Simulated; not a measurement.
# Ba2Cr2S3, PBE: a self-consistent calculation at fixed positions

Program: an electronic-structure code (development build), plane waves with its own PAW datasets. The cell is a crystal's, with a point defect. It was generated, and needn't be a real material.

## Input

Lengths are in Å, energies in eV and positions fractional. Keys for the starting density, mixing and convergence are left out.

```yaml
crystal:
  lattice:
    - [4.25106, 0.000625, -0.002467]
    - [0.000703, 4.793179, -0.001905]
    - [-0.005468, -0.003753, 9.406103]
  atoms:
    - { symbol: Ba, position: [0.234657, 0.740663, 0.317089] }
    - { symbol: Ba, position: [0.73305, 0.218285, 0.669317] }
    - { symbol: Cr, position: [0.760871, 0.252103, 0.088368] }
    - { symbol: Cr, position: [0.247991, 0.735903, 0.871302] }
    - { symbol: S, position: [0.800264, 0.780053, 0.061063] }
    - { symbol: S, position: [0.716539, 0.252414, 0.345636] }
    - { symbol: S, position: [0.259974, 0.689572, 0.672535] }
  symmetry: { detect: false, time_reversal: true }
kpoints:
  mp_grid: { grid: [4, 4, 2], shift: [0.5, 0.0, 0.5] }
magnetization:
  spin_polarized: true
scf:
  occupations: { method: fermi_dirac, width: 0.0669 }
  lower_state_search: "off"
hamiltonian:
  pseudopotentials: { kind: paw }
  xc: pbe
total_charge: -1
basis:
  ecutwfc: 420
```

## Result

- Free energy: -21357.6463 eV per cell, -3051.0923 eV per atom (its zero depends on the PAW datasets)
- Energy extrapolated to zero smearing: -21357.6251 eV per cell
- Valence electrons: 67
- k-points at the start of the run: 16
- Spin: collinear
- Total spin moment of the cell: about -0.3 μB

Electrons near each atom are the smooth valence density's integral over a sphere (radii in Å: Ba 1.40, Cr 1.40, S 1.32). The spheres may overlap, only waves up to 11 Å⁻¹ are summed, and the values aren't ionic charges. The spin moments are the program's own, from other spheres that don't overlap.

| Atom | Electrons | Spin moment, μB |
|---|---|---|
| Ba 1 | 7.42 | -0.01 |
| Ba 2 | 7.44 | 0.04 |
| Cr 3 | 13.16 | -3.33 |
| Cr 4 | 13.64 | 2.64 |
| S 5 | 5.46 | 0.00 |
| S 6 | 5.42 | -0.01 |
| S 7 | 5.90 | 0.00 |

Long-wave Fourier components of the smooth valence density, as its integral over the cell times exp(-iG·r), in electrons:

| h k l | d, Å | Re | Im |
|---|---|---|---|
| 0 0 1 | 9.406 | 12.2 | 0.55 |
| 0 1 0 | 4.793 | -1.24 | 3.98 |
| 0 0 2 | 4.703 | -3.63 | -1.88 |
| 0 1 -1 | 4.272 | 9.74 | 3.76 |
| 0 1 1 | 4.269 | -9.20 | 1.79 |
| 1 0 0 | 4.251 | 1.00 | 3.69 |
| 1 0 -1 | 3.876 | -9.93 | 5.42 |
| 1 0 1 | 3.872 | 14.8 | 3.01 |
| 0 1 -2 | 3.358 | 18.6 | -2.81 |
| 0 1 2 | 3.356 | -17.0 | -5.09 |
| 1 1 0 | 3.181 | 29.9 | 4.87 |
| 1 -1 0 | 3.180 | -29.6 | 1.72 |
| 1 0 -2 | 3.155 | -20.0 | 8.81 |
| 1 0 2 | 3.152 | 22.4 | 6.96 |

This state isn't known to be the ground state.
